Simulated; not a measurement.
# Sb4Ni2Y2, PBEsol: a self-consistent calculation at fixed positions

Program: an electronic-structure code (development build), plane waves with its own PAW datasets. The cell is a known structure type with other elements put in, then strained and with its atoms displaced. It was generated, and needn't be a real material.

## Input

Lengths are in Å, energies in eV and positions fractional. Keys for the starting density, mixing and convergence are left out.

```yaml
crystal:
  lattice:
    - [4.447131, 0.010037, -0.006127]
    - [2.211356, -5.543997, 0.107512]
    - [0.009818, 0.145673, -7.26662]
  atoms:
    - { symbol: Sb, position: [0.345125, 0.296793, 0.957938] }
    - { symbol: Sb, position: [0.609209, 0.717111, 0.440688] }
    - { symbol: Sb, position: [0.654386, 0.710497, 0.061575] }
    - { symbol: Sb, position: [0.352009, 0.298102, 0.560915] }
    - { symbol: Ni, position: [0.785892, 0.412156, 0.768328] }
    - { symbol: Ni, position: [0.201414, 0.60018, 0.24641] }
    - { symbol: "Y", position: [0.069307, 0.856138, 0.754353] }
    - { symbol: "Y", position: [0.915929, 0.138513, 0.253244] }
kpoints:
  mp_grid: { grid: [4, 3, 3], shift: [0.0, 0.5, 0.5] }
magnetization:
  spin_polarized: false
scf:
  occupations: { method: fermi_dirac }
  lower_state_search: "off"
hamiltonian:
  pseudopotentials: { kind: paw }
  xc: pbesol
basis:
  ecutwfc: 420
```

## Result

- Free energy: -44835.6576 eV per cell, -5604.4572 eV per atom (its zero depends on the PAW datasets)
- Energy extrapolated to zero smearing: -44835.5545 eV per cell
- Valence electrons: 118
- k-points at the start of the run: 19
- Spin: not polarised

Electrons near each atom are the smooth valence density's integral over a sphere (radii in Å: Sb 1.40, Ni 1.38, Y 1.40). The spheres may overlap, only waves up to 11 Å⁻¹ are summed, and the values aren't ionic charges.

| Atom | Electrons |
|---|---|
| Sb 1 | 13.20 |
| Sb 2 | 13.19 |
| Sb 3 | 13.23 |
| Sb 4 | 13.13 |
| Ni 5 | 17.57 |
| Ni 6 | 17.66 |
| Y 7 | 8.80 |
| Y 8 | 8.81 |

Long-wave Fourier components of the smooth valence density, as its integral over the cell times exp(-iG·r), in electrons:

| h k l | d, Å | Re | Im |
|---|---|---|---|
| 0 0 1 | 7.262 | 2.84 | -1.54 |
| 0 1 0 | 5.546 | -29.7 | 1.68 |
| 0 1 -1 | 4.495 | -23.4 | -0.03 |
| 0 1 1 | 4.325 | 18.8 | -2.08 |
| 1 0 0 | 4.134 | -7.03 | -0.98 |
| 1 1 0 | 4.121 | -2.99 | 0.29 |
| 0 0 2 | 3.631 | -10.8 | 1.17 |
| 1 0 1 | 3.620 | -9.12 | 2.81 |
| 1 1 -1 | 3.604 | -13.4 | 0.15 |
| 1 0 -1 | 3.566 | 14.5 | 2.04 |
| 1 1 1 | 3.565 | 9.90 | 0.19 |
| 0 1 -2 | 3.095 | 8.25 | -1.10 |
| 0 1 2 | 2.984 | 9.33 | -3.10 |
| 1 -1 0 | 2.849 | 12.6 | 1.38 |

This state isn't known to be the ground state.
